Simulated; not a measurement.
# CuCoP2O11Cr2H2, r2SCAN: a self-consistent calculation at fixed positions

Program: an electronic-structure code (development build), plane waves with its own PAW datasets. The cell is a stack of two films. It was generated, and needn't be a real material.

## Input

Lengths are in Å, energies in eV and positions fractional. Keys for the starting density, mixing and convergence are left out.

```yaml
crystal:
  lattice:
    - [5.090238, -0.002752, -0.009836]
    - [0.395162, 4.360692, 0.0241]
    - [-0.017372, 0.051194, 8.936302]
  atoms:
    - { symbol: Cu, position: [0.296756, 0.202217, 0.194499], spin: -1.0 }
    - { symbol: Co, position: [0.797607, 0.095809, 0.404596], spin: 3.0 }
    - { symbol: P, position: [0.310626, 0.676033, 0.47447], spin: 0.0 }
    - { symbol: P, position: [0.777119, 0.636099, 0.122453], spin: 0.0 }
    - { symbol: O, position: [0.466336, 0.411043, 0.382233], spin: 0.0 }
    - { symbol: O, position: [0.13077, 0.881592, 0.398209], spin: 0.0 }
    - { symbol: O, position: [0.513324, 0.812011, 0.573196], spin: 0.0 }
    - { symbol: O, position: [0.099331, 0.537219, 0.568513], spin: 0.0 }
    - { symbol: O, position: [0.639739, 0.907748, 0.230459], spin: 0.0 }
    - { symbol: O, position: [0.606029, 0.526239, 0.021512], spin: 0.0 }
    - { symbol: O, position: [0.947247, 0.41702, 0.216734], spin: 0.0 }
    - { symbol: Cr, position: [0.078288, 0.09983, 0.885377], spin: -3.0 }
    - { symbol: Cr, position: [0.591122, 0.573162, 0.747541], spin: -3.0 }
    - { symbol: O, position: [0.449128, 0.308367, 0.886257], spin: 0.0 }
    - { symbol: O, position: [0.940733, 0.324375, 0.729754], spin: 0.0 }
    - { symbol: O, position: [0.708929, 0.835711, 0.89144], spin: 0.0 }
    - { symbol: O, position: [0.243873, 0.787178, 0.735854], spin: 0.0 }
    - { symbol: H, position: [0.56893, 0.055528, 0.90452], spin: 0.0 }
    - { symbol: H, position: [0.092676, 0.607079, 0.748701], spin: 0.0 }
kpoints:
  mp_grid: { grid: [4, 4, 2], shift: [0.5, 0.0, 0.5] }
magnetization:
  spin_polarized: true
scf:
  occupations: { method: methfessel_paxton, width: 0.0203 }
hamiltonian:
  pseudopotentials: { kind: paw }
  xc: r2scan
basis:
  ecutwfc: 500
```

## Result

- Free energy: -26321.0120 eV per cell, -1385.3164 eV per atom (its zero depends on the PAW datasets)
- Energy extrapolated to zero smearing: -26321.0120 eV per cell
- Valence electrons: 142
- k-points at the start of the run: 16
- Spin: collinear
- Total spin moment of the cell: about -2.0 μB

Electrons near each atom are the smooth valence density's integral over a sphere (radii in Å: Cu 1.40, Co 1.39, P 1.39, O 0.95, Cr 1.40, H 0.66). The spheres may overlap, only waves up to 11 Å⁻¹ are summed, and the values aren't ionic charges. The spin moments are the program's own, from other spheres that don't overlap.

| Atom | Electrons | Spin moment, μB |
|---|---|---|
| Cu 1 | 18.43 | 0.04 |
| Co 2 | 16.33 | 2.45 |
| P 3 | 10.54 | 0.00 |
| P 4 | 9.06 | -0.02 |
| O 5 | 5.90 | 0.03 |
| O 6 | 6.13 | 0.08 |
| O 7 | 6.00 | 0.01 |
| O 8 | 5.89 | 0.28 |
| O 9 | 5.82 | 0.00 |
| O 10 | 6.13 | 0.09 |
| O 11 | 5.94 | -0.04 |
| Cr 12 | 13.42 | -2.42 |
| Cr 13 | 14.27 | -2.17 |
| O 14 | 5.73 | 0.21 |
| O 15 | 5.68 | 0.25 |
| O 16 | 5.81 | 0.06 |
| O 17 | 5.78 | 0.11 |
| H 18 | 0.89 | -0.01 |
| H 19 | 0.74 | -0.01 |

Long-wave Fourier components of the smooth valence density, as its integral over the cell times exp(-iG·r), in electrons:

| h k l | d, Å | Re | Im |
|---|---|---|---|
| 0 0 1 | 8.936 | -2.09 | -2.38 |
| 1 0 0 | 5.070 | -7.27 | 0.29 |
| 0 0 2 | 4.468 | -19.7 | 17.7 |
| 1 0 -1 | 4.419 | -1.50 | -2.61 |
| 1 0 1 | 4.400 | -6.57 | -2.39 |
| 0 1 0 | 4.361 | 3.39 | -12.6 |
| 0 1 1 | 3.937 | -22.4 | -23.9 |
| 0 1 -1 | 3.901 | 17.7 | 3.81 |
| 1 1 0 | 3.463 | 2.37 | -12.5 |
| 1 0 -2 | 3.360 | 15.3 | 0.77 |
| 1 0 2 | 3.344 | -9.64 | 14.1 |
| 1 1 1 | 3.235 | 1.82 | 3.70 |
| 1 1 -1 | 3.223 | -35.2 | -31.5 |
| 1 -1 0 | 3.168 | 22.5 | 8.68 |

This state isn't known to be the ground state.
